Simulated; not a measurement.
# Tl2Hg2, LDA: a self-consistent calculation at fixed positions

Program: an electronic-structure code (development build), plane waves with its own PAW datasets. The cell is strained, with displaced atoms. It was generated, and needn't be a real material.

## Input

Lengths are in Å, energies in eV and positions fractional. Keys for the starting density, mixing and convergence are left out.

```yaml
crystal:
  lattice:
    - [7.592443, -0.019132, 0.023399]
    - [-0.009566, 3.860088, 0.006342]
    - [0.0117, 0.006342, 3.80137]
  atoms:
    - { symbol: Tl, position: [0.254221, 0.513525, 0.499061] }
    - { symbol: Tl, position: [0.766908, 0.522129, 0.505593] }
    - { symbol: Hg, position: [0.009102, 0.007284, 0.995233] }
    - { symbol: Hg, position: [0.495891, 0.004385, 0.989045] }
kpoints:
  mp_grid: { grid: [3, 5, 5], shift: [0.5, 0.5, 0.5] }
magnetization:
  spin_polarized: false
scf:
  occupations: { method: fermi_dirac }
  lower_state_search: "off"
hamiltonian:
  pseudopotentials: { kind: paw }
  xc: lda
basis:
  ecutwfc: 420
```

## Result

- Free energy: -49337.9267 eV per cell, -12334.4817 eV per atom (its zero depends on the PAW datasets)
- Energy extrapolated to zero smearing: -49337.8859 eV per cell
- Valence electrons: 66
- k-points at the start of the run: 38
- Spin: not polarised

Electrons near each atom are the smooth valence density's integral over a sphere (radii in Å: Tl 1.40, Hg 1.40). The spheres may overlap, only waves up to 11 Å⁻¹ are summed, and the values aren't ionic charges.

| Atom | Electrons |
|---|---|
| Tl 1 | 11.22 |
| Tl 2 | 11.21 |
| Hg 3 | 18.53 |
| Hg 4 | 18.51 |

Long-wave Fourier components of the smooth valence density, as its integral over the cell times exp(-iG·r), in electrons:

| h k l | d, Å | Re | Im |
|---|---|---|---|
| 1 0 0 | 7.592 | 0.89 | -1.59 |
| 0 1 0 | 3.860 | 12.6 | 0.84 |
| 0 0 1 | 3.801 | 12.4 | 1.70 |
| 2 0 0 | 3.796 | 12.5 | 1.33 |
| 1 -1 0 | 3.448 | -0.18 | -0.91 |
| 1 1 0 | 3.434 | -1.11 | -1.21 |
| 1 0 1 | 3.408 | -0.88 | -1.60 |
| 1 0 -1 | 3.391 | -0.34 | -0.58 |
| 2 -1 0 | 2.713 | 35.0 | -0.13 |
| 0 1 1 | 2.713 | 35.0 | -1.25 |
| 0 1 -1 | 2.704 | 34.8 | -3.14 |
| 2 1 0 | 2.700 | 34.3 | -4.46 |
| 2 0 1 | 2.694 | 34.5 | -1.36 |
| 2 0 -1 | 2.678 | 34.3 | -3.23 |

This state isn't known to be the ground state.
